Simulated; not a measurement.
# Ag2Sb2Li4, a composed functional: a self-consistent calculation at fixed positions

Program: an electronic-structure code (development build), plane waves with its own PAW datasets. The cell is disordered. It was generated, and needn't be a real material.

## Input

Lengths are in Å, energies in eV and positions fractional. Keys for the starting density, mixing and convergence are left out.

```yaml
crystal:
  lattice:
    - [5.35402, 1.435854, -0.237135]
    - [-0.732515, 5.370533, -0.208344]
    - [-0.398888, 0.28328, 5.269012]
  atoms:
    - { symbol: Ag, position: [0.487375, 0.788716, 0.148229] }
    - { symbol: Ag, position: [0.027013, 0.148121, 0.567283] }
    - { symbol: Sb, position: [0.212393, 0.309362, 0.122139] }
    - { symbol: Sb, position: [0.776315, 0.591146, 0.730226] }
    - { symbol: Li, position: [0.704603, 0.303887, 0.145713] }
    - { symbol: Li, position: [0.285387, 0.678776, 0.609806] }
    - { symbol: Li, position: [0.986541, 0.889139, 0.066614] }
    - { symbol: Li, position: [0.521725, 0.194899, 0.571851] }
kpoints:
  mp_grid: { grid: [4, 4, 4], shift: [0.5, 0.5, 0.0] }
magnetization:
  spin_polarized: false
scf:
  occupations: { method: gaussian, width: 0.0844 }
  lower_state_search: "off"
hamiltonian:
  pseudopotentials: { kind: paw }
  xc: { exchange: r2scan, correlation: pbe }
basis:
  ecutwfc: 500
```

## Result

- Free energy: -29026.9790 eV per cell, -3628.3724 eV per atom (its zero depends on the PAW datasets)
- Energy extrapolated to zero smearing: -29026.9770 eV per cell
- Valence electrons: 80
- k-points at the start of the run: 32
- Spin: not polarised

Electrons near each atom are the smooth valence density's integral over a sphere (radii in Å: Ag 1.40, Sb 1.40, Li 1.40). The spheres may overlap, only waves up to 11 Å⁻¹ are summed, and the values aren't ionic charges.

| Atom | Electrons |
|---|---|
| Ag 1 | 17.97 |
| Ag 2 | 18.04 |
| Sb 3 | 13.14 |
| Sb 4 | 13.15 |
| Li 5 | 2.77 |
| Li 6 | 2.61 |
| Li 7 | 2.69 |
| Li 8 | 2.65 |

Long-wave Fourier components of the smooth valence density, as the integral over the cell of the density times exp(-iG·r), in electrons:

| h k l | d, Å | Re | Im |
|---|---|---|---|
| 1 0 0 | 5.472 | 3.55 | -3.42 |
| 0 1 0 | 5.376 | -0.33 | -2.84 |
| 0 0 1 | 5.261 | 1.79 | -3.10 |
| 1 1 0 | 4.113 | -8.73 | -31.2 |
| 1 0 -1 | 4.010 | -1.74 | -21.1 |
| 0 1 1 | 3.834 | -4.28 | 5.85 |
| 0 1 -1 | 3.690 | -8.54 | 17.1 |
| 1 0 1 | 3.607 | -30.2 | 11.3 |
| 1 -1 0 | 3.606 | 15.8 | 16.8 |
| 1 1 -1 | 3.322 | -13.2 | 0.56 |
| 1 1 1 | 3.165 | -9.78 | 7.19 |
| 1 -1 -1 | 3.116 | -20.6 | -1.94 |
| 1 -1 1 | 2.850 | 12.3 | 7.18 |
| 2 0 0 | 2.736 | 8.27 | -3.45 |

This state isn't known to be the ground state.
